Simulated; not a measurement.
# TlS2Cr, r2SCAN with spin-orbit coupling: a self-consistent calculation at fixed positions

Program: an electronic-structure code (development build), plane waves with its own PAW datasets. The cell is strained, with displaced atoms. It was generated, and needn't be a real material.

## Input

Lengths are in Å, energies in eV and positions fractional. Keys for the starting density, mixing and convergence are left out.

```yaml
crystal:
  lattice:
    - [3.71528, -0.076397, 0.01998]
    - [-1.923802, 3.043449, -0.036692]
    - [-1.838432, 0.976269, 7.242505]
  atoms:
    - { symbol: Tl, position: [0.236561, 0.939161, 0.516801] }
    - { symbol: S, position: [0.318837, 0.527179, 0.199687] }
    - { symbol: Cr, position: [0.956114, 0.957795, 0.996844], spin: 3, spin_axis: [-0.24396, 0.12955, 0.96109] }
    - { symbol: S, position: [0.556139, 0.372621, 0.858578] }
kpoints:
  mp_grid: { grid: [6, 6, 3], shift: [0.0, 0.0, 0.0] }
magnetization:
  noncollinear: true
  spin_orbit: true
scf:
  occupations: { method: fermi_dirac }
hamiltonian:
  pseudopotentials: { kind: paw_fr }
  xc: r2scan
basis:
  ecutwfc: 500
```

## Result

- Free energy: -16620.8629 eV per cell, -4155.2157 eV per atom (its zero depends on the PAW datasets)
- Energy extrapolated to zero smearing: -16620.8531 eV per cell
- Valence electrons: 39
- k-points at the start of the run: 108
- Spin: spinor wavefunctions
- Total spin moment of the cell: about (-0.7, 0.4, 2.9) μB

Electrons near each atom are the smooth valence density's integral over a sphere (radii in Å: Tl 1.40, S 1.32, Cr 1.40). The spheres may overlap, only waves up to 11 Å⁻¹ are summed, and the values aren't ionic charges. The spin moments are the program's own, under a smooth weight round each atom that overlaps its neighbours', so an atom can show some of a neighbour's spin and they needn't add up to the total.

| Atom | Electrons | Spin moment (x, y, z), μB |
|---|---|---|
| Tl 1 | 11.22 | 0.00, 0.00, 0.01 |
| S 2 | 5.36 | 0.01, 0.00, -0.02 |
| Cr 3 | 13.54 | -0.65, 0.35, 2.57 |
| S 4 | 5.61 | -0.02, 0.01, 0.08 |

Long-wave Fourier components of the smooth valence density, as the integral over the cell of the density times exp(-iG·r), in electrons:

| h k l | d, Å | Re | Im |
|---|---|---|---|
| 0 0 1 | 7.260 | 6.45 | 0.51 |
| 0 0 2 | 3.630 | 14.8 | 0.00 |
| 1 -1 -1 | 3.176 | 7.33 | 6.09 |
| 1 -1 0 | 3.103 | 9.31 | -6.63 |
| 1 0 0 | 3.069 | 5.97 | -6.05 |
| 0 1 0 | 2.982 | 10.9 | 3.59 |
| 1 0 -1 | 2.981 | 8.73 | 9.84 |
| 0 1 1 | 2.882 | 2.28 | 0.67 |
| 1 -1 -2 | 2.749 | 4.29 | -8.46 |
| 1 0 1 | 2.694 | 4.45 | 7.81 |
| 0 1 -1 | 2.649 | 0.04 | -2.42 |
| 1 -1 1 | 2.612 | 14.8 | 5.26 |
| 1 0 -2 | 2.526 | 12.3 | -1.04 |
| 0 1 2 | 2.453 | 15.9 | 3.20 |

This state isn't known to be the ground state.
